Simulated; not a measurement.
# PrO6C3H3, r2SCAN +U: a self-consistent calculation at fixed positions

Program: an electronic-structure code (development build), plane waves with its own PAW datasets. The cell is a slab in vacuum. It was generated, and needn't be a real material.

## Input

Lengths are in Å, energies in eV and positions fractional. Keys for the starting density, mixing and convergence are left out.

```yaml
crystal:
  lattice:
    - [6.264733, 0.0, 0.0]
    - [-2.940562, -5.421206, 0.0]
    - [0.0, 0.0, 15.590754]
  atoms:
    - { symbol: Pr, position: [0.22735, 0.235762, 0.22277] }
    - { symbol: O, position: [0.197894, 0.604969, 0.193883] }
    - { symbol: O, position: [0.599376, 0.212042, 0.194923] }
    - { symbol: O, position: [0.644285, 0.649552, 0.049749] }
    - { symbol: O, position: [0.12727, 0.875469, 0.124065] }
    - { symbol: O, position: [0.865009, 0.126582, 0.121073] }
    - { symbol: O, position: [0.320663, 0.322887, 0.061913] }
    - { symbol: C, position: [0.127789, 0.6771, 0.131026] }
    - { symbol: C, position: [0.668267, 0.138045, 0.128755] }
    - { symbol: C, position: [0.476995, 0.480231, 0.0183] }
    - { symbol: H, position: [0.075402, 0.565297, 0.07388] }
    - { symbol: H, position: [0.556363, 0.081777, 0.073445] }
    - { symbol: H, position: [0.708148, 0.719421, 0.188701] }
kpoints:
  mp_grid: { grid: [3, 4, 1], shift: [0.0, 0.0, 0.0] }
magnetization:
  spin_polarized: false
scf:
  occupations: { method: gaussian, width: 0.0117 }
hamiltonian:
  pseudopotentials: { kind: paw }
  xc: r2scan
  hubbard:
    projectors: atomic
    sites:
      - { species: Pr, l: f, u_eff: 5.96 }
      - { species: O, l: p, u_eff: 4.3 }
basis:
  ecutwfc: 500
```

## Result

- Free energy: -11149.5958 eV per cell, -857.6612 eV per atom (its zero depends on the PAW datasets)
- Energy extrapolated to zero smearing: -11149.5958 eV per cell
- Valence electrons: 64
- k-points at the start of the run: 7
- Spin: not polarised

Electrons near each atom are the smooth valence density's integral over a sphere (radii in Å: Pr 1.40, O 0.95, C 1.06, H 0.66). The spheres may overlap, only waves up to 11 Å⁻¹ are summed, and the values aren't ionic charges.

| Atom | Electrons |
|---|---|
| Pr 1 | 10.08 |
| O 2 | 6.06 |
| O 3 | 5.98 |
| O 4 | 6.00 |
| O 5 | 6.05 |
| O 6 | 5.96 |
| O 7 | 6.05 |
| C 8 | 5.74 |
| C 9 | 5.38 |
| C 10 | 5.74 |
| H 11 | 0.91 |
| H 12 | 0.92 |
| H 13 | 0.48 |

Eigenvalues of the Hubbard occupation matrices (for one spin):

- Pr 1 4f: 0.00 0.01 0.01 0.01 0.01 0.02 1.00
- O 2 2p: 0.91 0.92 0.96
- O 3 2p: 0.90 0.91 0.96
- O 4 2p: 0.85 0.90 0.93
- O 5 2p: 0.89 0.90 0.96
- O 6 2p: 0.88 0.89 0.96
- O 7 2p: 0.89 0.91 0.94

Long-wave Fourier components of the smooth valence density, as its integral over the cell times exp(-iG·r), in electrons:

| h k l | d, Å | Re | Im |
|---|---|---|---|
| 0 0 1 | 15.591 | 37.5 | -43.7 |
| 0 0 2 | 7.795 | -6.60 | -40.6 |
| 1 0 0 | 5.507 | -2.30 | -10.8 |
| 0 1 0 | 5.421 | -2.71 | -10.8 |
| 1 -1 0 | 5.341 | 7.24 | -0.13 |
| 0 0 3 | 5.197 | -18.7 | -10.3 |
| 1 0 1 | 5.192 | -13.3 | -4.30 |
| 1 0 -1 | 5.192 | 6.82 | -0.64 |
| 0 1 1 | 5.120 | -13.1 | -3.84 |
| 0 1 -1 | 5.120 | 6.87 | -1.28 |
| 1 -1 1 | 5.052 | 6.29 | 0.02 |
| 1 -1 -1 | 5.052 | 6.88 | 0.00 |
| 1 0 2 | 4.498 | -9.70 | 5.88 |
| 1 0 -2 | 4.498 | -1.43 | 10.5 |

This state isn't known to be the ground state.
